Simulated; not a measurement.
# Se4Tl2Fe2, a composed functional: a self-consistent calculation at fixed positions

Program: an electronic-structure code (development build), plane waves with its own PAW datasets. The cell is strained, with displaced atoms. It was generated, and needn't be a real material.

## Input

Lengths are in Å, energies in eV and positions fractional. Keys for the starting density, mixing and convergence are left out.

```yaml
crystal:
  lattice:
    - [-0.020497, 5.502072, 0.079987]
    - [6.192484, -2.773387, -0.085282]
    - [3.513398, -0.103861, -6.474428]
  atoms:
    - { symbol: Se, position: [0.530818, 0.0489, 0.706225] }
    - { symbol: Se, position: [0.453341, 0.94276, 0.295031] }
    - { symbol: Tl, position: [0.18429, 0.342997, 0.327918] }
    - { symbol: Tl, position: [0.803829, 0.671937, 0.618318] }
    - { symbol: Fe, position: [0.255224, 0.984557, 0.046254] }
    - { symbol: Fe, position: [0.780452, 0.047468, 0.997257] }
    - { symbol: Se, position: [0.250709, 0.453573, 0.832841] }
    - { symbol: Se, position: [0.785722, 0.559619, 0.120584] }
kpoints:
  mp_grid: { grid: [4, 4, 3], shift: [0.0, 0.5, 0.5] }
magnetization:
  spin_polarized: false
scf:
  occupations: { method: fermi_dirac }
  lower_state_search: "off"
hamiltonian:
  pseudopotentials: { kind: paw }
  xc: { exchange: r2scan, correlation: pbe }
basis:
  ecutwfc: 500
```

## Result

- Free energy: -53790.9285 eV per cell, -6723.8661 eV per atom (its zero depends on the PAW datasets)
- Energy extrapolated to zero smearing: -53790.7692 eV per cell
- Valence electrons: 122
- k-points at the start of the run: 24
- Spin: not polarised

Electrons near each atom are the smooth valence density's integral over a sphere (radii in Å: Se 1.40, Tl 1.40, Fe 1.40). The spheres may overlap, only waves up to 11 Å⁻¹ are summed, and the values aren't ionic charges.

| Atom | Electrons |
|---|---|
| Se 1 | 14.82 |
| Se 2 | 15.18 |
| Tl 3 | 11.14 |
| Tl 4 | 11.12 |
| Fe 5 | 15.54 |
| Fe 6 | 15.17 |
| Se 7 | 14.82 |
| Se 8 | 14.78 |

Long-wave Fourier components of the smooth valence density, as its integral over the cell times exp(-iG·r), in electrons:

| h k l | d, Å | Re | Im |
|---|---|---|---|
| 0 0 1 | 6.447 | 25.2 | -3.50 |
| 0 1 1 | 5.726 | 12.5 | -8.49 |
| 0 1 0 | 5.412 | 17.0 | -0.50 |
| 1 0 0 | 4.918 | -14.0 | -1.63 |
| 1 -1 0 | 4.889 | -12.3 | -0.09 |
| 1 -1 -1 | 4.453 | 10.5 | -3.30 |
| 1 0 1 | 4.337 | 3.72 | -2.48 |
| 0 1 2 | 3.652 | 27.3 | -1.77 |
| 1 0 -1 | 3.589 | 9.26 | 4.10 |
| 1 -1 1 | 3.506 | -9.17 | 1.05 |
| 0 1 -1 | 3.412 | 5.05 | 0.87 |
| 1 -2 -1 | 3.306 | -21.9 | 2.90 |
| 1 1 1 | 3.275 | -15.6 | 0.47 |
| 0 0 2 | 3.223 | -6.23 | -8.73 |

This state isn't known to be the ground state.
